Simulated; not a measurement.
# Zn4P6I2, PBE: a self-consistent calculation at fixed positions

Program: an electronic-structure code (development build), plane waves with its own PAW datasets. The cell is a known structure type with other elements put in, then strained and with its atoms displaced. It was generated, and needn't be a real material.

## Input

Lengths are in Å, energies in eV and positions fractional. Keys for the starting density, mixing and convergence are left out.

```yaml
crystal:
  lattice:
    - [3.902939, 4.404023, -0.037963]
    - [3.916697, -4.416173, -0.022557]
    - [1.267962, 0.010339, -7.071641]
  atoms:
    - { symbol: Zn, position: [0.137238, 0.845423, 0.005797] }
    - { symbol: Zn, position: [0.858635, 0.140706, 0.505286] }
    - { symbol: Zn, position: [0.678452, 0.39079, 0.890003] }
    - { symbol: Zn, position: [0.332852, 0.698804, 0.437324] }
    - { symbol: P, position: [0.219653, 0.088053, 0.680274] }
    - { symbol: P, position: [0.113524, 0.208183, 0.212776] }
    - { symbol: P, position: [0.006365, 0.448637, 0.942537] }
    - { symbol: P, position: [0.467834, 0.043947, 0.454319] }
    - { symbol: P, position: [0.472062, 0.379004, 0.219305] }
    - { symbol: P, position: [0.301047, 0.398952, 0.7432] }
    - { symbol: I, position: [0.59236, 0.86058, 0.942147] }
    - { symbol: I, position: [0.860814, 0.615543, 0.437025] }
kpoints:
  mp_grid: { grid: [3, 3, 3], shift: [0.5, 0.5, 0.0] }
magnetization:
  spin_polarized: false
scf:
  occupations: { method: fermi_dirac }
  lower_state_search: "off"
hamiltonian:
  pseudopotentials: { kind: paw }
  xc: pbe
basis:
  ecutwfc: 420
```

## Result

- Free energy: -32835.8170 eV per cell, -2736.3181 eV per atom (its zero depends on the PAW datasets)
- Energy extrapolated to zero smearing: -32835.8150 eV per cell
- Valence electrons: 112
- k-points at the start of the run: 14
- Spin: not polarised

Electrons near each atom are the smooth valence density's integral over a sphere (radii in Å: Zn 1.40, P 1.39, I 1.40). The spheres may overlap, only waves up to 11 Å⁻¹ are summed, and the values aren't ionic charges.

| Atom | Electrons |
|---|---|
| Zn 1 | 11.15 |
| Zn 2 | 11.28 |
| Zn 3 | 11.56 |
| Zn 4 | 11.37 |
| P 5 | 5.13 |
| P 6 | 4.50 |
| P 7 | 4.93 |
| P 8 | 4.93 |
| P 9 | 4.49 |
| P 10 | 5.01 |
| I 11 | 15.14 |
| I 12 | 15.12 |

Long-wave Fourier components of the smooth valence density, as its integral over the cell times exp(-iG·r), in electrons:

| h k l | d, Å | Re | Im |
|---|---|---|---|
| 0 0 1 | 7.062 | -1.78 | 2.41 |
| 0 1 0 | 5.805 | -1.89 | 12.0 |
| 1 0 0 | 5.784 | -0.33 | 8.22 |
| 1 0 1 | 4.820 | -16.3 | -7.54 |
| 0 1 1 | 4.819 | 12.7 | 5.96 |
| 1 -1 0 | 4.410 | -10.4 | -2.94 |
| 0 1 -1 | 4.211 | -0.01 | 0.81 |
| 1 0 -1 | 4.194 | -5.68 | 4.10 |
| 1 1 0 | 3.843 | 6.51 | -10.9 |
| 1 -1 1 | 3.747 | 0.50 | -7.13 |
| 1 -1 -1 | 3.735 | 3.24 | -6.61 |
| 1 1 1 | 3.671 | 0.99 | -1.82 |
| 0 0 2 | 3.531 | 38.5 | 28.7 |
| 1 0 2 | 3.222 | -8.08 | 2.23 |

This state isn't known to be the ground state.
